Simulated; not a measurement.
# Sm2B2O6, LDA: a self-consistent calculation at fixed positions

Program: an electronic-structure code (development build), plane waves with its own PAW datasets. The cell is a known structure type with other elements put in, at an estimated volume. It was generated, and needn't be a real material.

## Input

Lengths are in Å, energies in eV and positions fractional. Keys for the starting density, mixing and convergence are left out.

```yaml
crystal:
  lattice:
    - [2.5868024, 4.48047273, 0.0]
    - [-2.5868024, 4.48047273, 0.0]
    - [0.0, -2.98698148, 5.71398981]
  atoms:
    - { symbol: Sm, position: [0.0, 0.0, 0.0], spin: 5.0 }
    - { symbol: Sm, position: [0.5, 0.5, 0.5], spin: 5.0 }
    - { symbol: B, position: [0.25, 0.25, 0.75], spin: 0.0 }
    - { symbol: B, position: [0.75, 0.75, 0.25], spin: 0.0 }
    - { symbol: O, position: [0.5301, 0.25, 0.75], spin: 0.0 }
    - { symbol: O, position: [0.9699, 0.5301, 0.75], spin: 0.0 }
    - { symbol: O, position: [0.25, 0.9699, 0.75], spin: 0.0 }
    - { symbol: O, position: [0.4699, 0.75, 0.25], spin: 0.0 }
    - { symbol: O, position: [0.0301, 0.4699, 0.25], spin: 0.0 }
    - { symbol: O, position: [0.75, 0.0301, 0.25], spin: 0.0 }
kpoints:
  mp_grid: { grid: [4, 4, 3], shift: [0.5, 0.5, 0.5] }
magnetization:
  spin_polarized: true
  magnetic_field: -16.14
scf:
  occupations: { method: cold, width: 0.0133 }
hamiltonian:
  pseudopotentials: { kind: paw }
  xc: lda
basis:
  ecutwfc: 420
```

## Result

- Free energy: -19740.6706 eV per cell, -1974.0671 eV per atom (its zero depends on the PAW datasets)
- Energy extrapolated to zero smearing: -19740.6705 eV per cell
- Valence electrons: 74
- k-points at the start of the run: 16
- Spin: collinear
- Total spin moment of the cell: about -10.0 μB

Electrons near each atom are the smooth valence density's integral over a sphere (radii in Å: Sm 1.40, B 1.15, O 0.95). The spheres may overlap, only waves up to 11 Å⁻¹ are summed, and the values aren't ionic charges. The spin moments are the program's own, from other spheres that don't overlap.

| Atom | Electrons | Spin moment, μB |
|---|---|---|
| Sm 1 | 13.68 | -4.99 |
| Sm 2 | 13.68 | -4.99 |
| B 3 | 4.46 | 0.00 |
| B 4 | 4.46 | 0.00 |
| O 5 | 5.77 | 0.05 |
| O 6 | 5.77 | 0.05 |
| O 7 | 5.77 | 0.05 |
| O 8 | 5.77 | 0.05 |
| O 9 | 5.77 | 0.05 |
| O 10 | 5.77 | 0.05 |

Long-wave Fourier components of the smooth valence density, as the integral over the cell of the density times exp(-iG·r), in electrons:

| h k l | d, Å | Re | Im |
|---|---|---|---|
| 0 1 -1 | 3.971 | 11.9 | 0.00 |
| 1 0 -1 | 3.971 | 11.9 | 0.00 |
| 1 1 0 | 3.971 | 11.9 | 0.00 |
| 0 1 1 | 3.097 | 25.9 | 0.00 |
| 1 0 1 | 3.097 | 25.9 | 0.00 |
| 1 1 -2 | 3.097 | 25.9 | 0.00 |
| 0 0 2 | 2.857 | -11.8 | 0.00 |
| 1 2 -1 | 2.587 | 5.98 | 0.00 |
| 2 1 -1 | 2.587 | 5.98 | 0.00 |
| 1 -1 0 | 2.587 | 5.98 | 0.00 |
| 1 2 -2 | 2.357 | -17.3 | 0.00 |
| 2 1 -2 | 2.357 | 17.3 | 0.00 |
| 1 2 0 | 2.357 | 17.3 | 0.00 |
| 1 -1 1 | 2.357 | 17.3 | 0.00 |

This state isn't known to be the ground state. An open f shell has many self-consistent states, and a run often ends in a higher one.
